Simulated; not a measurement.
# Co4Ge4, r2SCAN: a self-consistent calculation at fixed positions

Program: an electronic-structure code (development build), plane waves with its own PAW datasets. The cell is a known structure type with other elements put in, at an estimated volume. It was generated, and needn't be a real material.

## Input

Lengths are in Å, energies in eV and positions fractional. Keys for the starting density, mixing and convergence are left out.

```yaml
crystal:
  lattice:
    - [6.274869, 0.0, 0.0]
    - [0.0, 5.519561, 0.0]
    - [0.0, 0.0, 3.147118]
  atoms:
    - { symbol: Co, position: [0.202, 0.007, 0.25] }
    - { symbol: Co, position: [0.798, 0.993, 0.75] }
    - { symbol: Co, position: [0.702, 0.493, 0.75] }
    - { symbol: Co, position: [0.298, 0.507, 0.25] }
    - { symbol: Ge, position: [0.564, 0.191, 0.25] }
    - { symbol: Ge, position: [0.436, 0.809, 0.75] }
    - { symbol: Ge, position: [0.064, 0.309, 0.75] }
    - { symbol: Ge, position: [0.936, 0.691, 0.25] }
kpoints:
  mp_grid: { grid: [3, 3, 6], shift: [0.0, 0.5, 0.5] }
magnetization:
  spin_polarized: false
scf:
  occupations: { method: fermi_dirac }
  lower_state_search: "off"
hamiltonian:
  pseudopotentials: { kind: paw }
  xc: r2scan
basis:
  ecutwfc: 500
```

## Result

- Free energy: -37738.0126 eV per cell, -4717.2516 eV per atom (its zero depends on the PAW datasets)
- Energy extrapolated to zero smearing: -37737.9218 eV per cell
- Valence electrons: 124
- k-points at the start of the run: 12
- Spin: not polarised

Electrons near each atom are the smooth valence density's integral over a sphere (radii in Å: Co 1.39, Ge 1.40). The spheres may overlap, only waves up to 11 Å⁻¹ are summed, and the values aren't ionic charges.

| Atom | Electrons |
|---|---|
| Co 1 | 16.85 |
| Co 2 | 16.85 |
| Co 3 | 16.85 |
| Co 4 | 16.85 |
| Ge 5 | 13.25 |
| Ge 6 | 13.25 |
| Ge 7 | 13.25 |
| Ge 8 | 13.25 |

Long-wave Fourier components of the smooth valence density, as the integral over the cell of the density times exp(-iG·r), in electrons:

| h k l | d, Å | Re | Im |
|---|---|---|---|
| 1 1 0 | 4.144 | 2.08 | 0.00 |
| 1 -1 0 | 4.144 | 2.08 | 0.00 |
| 2 0 0 | 3.137 | -15.2 | 0.00 |
| 1 0 1 | 2.813 | -32.1 | 0.00 |
| 1 0 -1 | 2.813 | 32.1 | 0.00 |
| 0 2 0 | 2.760 | 21.0 | 0.00 |
| 2 1 0 | 2.728 | -25.6 | 0.00 |
| 2 -1 0 | 2.728 | 25.6 | 0.00 |
| 1 2 0 | 2.526 | 5.37 | 0.00 |
| 1 -2 0 | 2.526 | -5.37 | 0.00 |
| 1 1 1 | 2.506 | 29.0 | 0.00 |
| 1 1 -1 | 2.506 | -29.0 | 0.00 |
| 1 -1 1 | 2.506 | -29.0 | 0.00 |
| 1 -1 -1 | 2.506 | 29.0 | 0.00 |

This state isn't known to be the ground state. Spin polarisation was switched off, and a magnetic state may lie much lower.
